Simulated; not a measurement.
# Ru3B2, HSE06: a self-consistent calculation at fixed positions

Program: an electronic-structure code (development build), plane waves with its own PAW datasets. The cell is a crystal's, with a point defect. It was generated, and needn't be a real material.

## Input

Lengths are in Å, energies in eV and positions fractional. Keys for the starting density, mixing and convergence are left out.

```yaml
crystal:
  lattice:
    - [5.54778, 0.160199, -0.063142]
    - [-2.635153, 4.73481, 0.135144]
    - [-0.034662, 0.065652, 2.99091]
  atoms:
    - { symbol: Ru, position: [0.494446, 0.997421, 0.505691] }
    - { symbol: Ru, position: [0.475457, 0.503516, 0.470068] }
    - { symbol: Ru, position: [0.986173, 0.499793, 0.476551] }
    - { symbol: B, position: [0.338379, 0.672684, 0.013144] }
    - { symbol: B, position: [0.66587, 0.333146, 0.971262] }
kpoints:
  mp_grid: { grid: [2, 3, 4], shift: [0, 0, 0] }
magnetization:
  spin_polarized: false
scf:
  occupations: { method: fermi_dirac }
hamiltonian:
  pseudopotentials: { kind: paw }
  xc: hse06
basis:
  ecutwfc: 420
```

## Result

The hybrid ran on the mesh above. Its free energy and density were then corrected to a 4×4×6 mesh, by adding the change that a PBE run showed between the two meshes.

- Free energy: -17949.3599 eV per cell, -3589.8720 eV per atom (its zero depends on the PAW datasets)
- Valence electrons: 54
- k-points at the start of the run: 14
- Spin: not polarised

Electrons near each atom are the smooth valence density's integral over a sphere (radii in Å: Ru 1.40, B 1.15). The spheres may overlap, only waves up to 11 Å⁻¹ are summed, and the values aren't ionic charges.

| Atom | Electrons |
|---|---|
| Ru 1 | 15.31 |
| Ru 2 | 15.44 |
| Ru 3 | 15.20 |
| B 4 | 3.27 |
| B 5 | 3.02 |

Long-wave Fourier components of the smooth valence density, as its integral over the cell times exp(-iG·r), in electrons:

| h k l | d, Å | Re | Im |
|---|---|---|---|
| 1 0 0 | 4.926 | -15.1 | -1.30 |
| 0 1 0 | 4.805 | -14.9 | 0.53 |
| 1 -1 0 | 4.683 | -15.0 | 0.93 |
| 0 0 1 | 2.988 | -25.6 | -2.73 |
| 1 1 0 | 2.846 | -6.78 | -0.22 |
| 2 -1 0 | 2.770 | -5.99 | -4.04 |
| 1 -2 0 | 2.706 | -6.30 | -1.04 |
| 0 1 1 | 2.590 | 7.35 | 2.77 |
| 1 -1 -1 | 2.569 | 6.88 | 0.09 |
| 1 0 1 | 2.555 | 6.63 | 0.80 |
| 1 0 -1 | 2.554 | 7.39 | 0.80 |
| 0 1 -1 | 2.488 | 6.55 | -3.14 |
| 1 -1 1 | 2.472 | 7.50 | -1.16 |
| 2 0 0 | 2.463 | 22.1 | 4.38 |

This state isn't known to be the ground state.
